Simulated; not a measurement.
# P2AlB2, revPBE: a self-consistent calculation at fixed positions

Program: an electronic-structure code (development build), plane waves with its own PAW datasets. The cell is a known structure type with other elements put in, at an estimated volume. It was generated, and needn't be a real material.

## Input

Lengths are in Å, energies in eV and positions fractional. Keys for the starting density, mixing and convergence are left out.

```yaml
crystal:
  lattice:
    - [3.082293, 0.0, 0.0]
    - [1.541146, -5.829685, 0.0]
    - [0.0, 0.0, -3.056097]
  atoms:
    - { symbol: P, position: [0.14491, 0.71018, 0.0] }
    - { symbol: P, position: [0.85509, 0.28982, 0.0] }
    - { symbol: Al, position: [0.5, 0.0, 0.5] }
    - { symbol: B, position: [0.2937, 0.4126, 0.5] }
    - { symbol: B, position: [0.7063, 0.5874, 0.5] }
kpoints:
  mp_grid: { grid: [6, 3, 6], shift: [0.0, 0.5, 0.5] }
magnetization:
  spin_polarized: false
scf:
  occupations: { method: fermi_dirac }
  lower_state_search: "off"
hamiltonian:
  pseudopotentials: { kind: paw }
  xc: revpbe
basis:
  ecutwfc: 420
```

## Result

- Free energy: -2365.2973 eV per cell, -473.0595 eV per atom (its zero depends on the PAW datasets)
- Energy extrapolated to zero smearing: -2365.2701 eV per cell
- Valence electrons: 19
- k-points at the start of the run: 30
- Spin: not polarised

Electrons near each atom are the smooth valence density's integral over a sphere (radii in Å: P 1.39, Al 1.40, B 1.15). The spheres may overlap, only waves up to 11 Å⁻¹ are summed, and the values aren't ionic charges.

| Atom | Electrons |
|---|---|
| P 1 | 4.80 |
| P 2 | 4.80 |
| Al 3 | 2.17 |
| B 4 | 3.06 |
| B 5 | 3.06 |

Long-wave Fourier components of the smooth valence density, as its integral over the cell times exp(-iG·r), in electrons:

| h k l | d, Å | Re | Im |
|---|---|---|---|
| 0 1 0 | 5.830 | -4.00 | 0.00 |
| 0 0 1 | 3.056 | 0.32 | 0.00 |
| 1 0 0 | 2.980 | 0.94 | 0.00 |
| 1 1 0 | 2.980 | 0.93 | 0.00 |
| 0 2 0 | 2.915 | -1.34 | 0.00 |
| 0 1 1 | 2.707 | 1.07 | 0.00 |
| 0 1 -1 | 2.707 | 1.07 | 0.00 |
| 1 2 0 | 2.415 | -0.43 | 0.00 |
| 1 -1 0 | 2.415 | -0.42 | 0.00 |
| 1 0 1 | 2.134 | 0.85 | 0.00 |
| 1 0 -1 | 2.134 | 0.85 | 0.00 |
| 1 1 1 | 2.134 | 0.85 | 0.00 |
| 1 1 -1 | 2.134 | 0.85 | 0.00 |
| 0 2 1 | 2.109 | -1.25 | 0.00 |

This state isn't known to be the ground state.
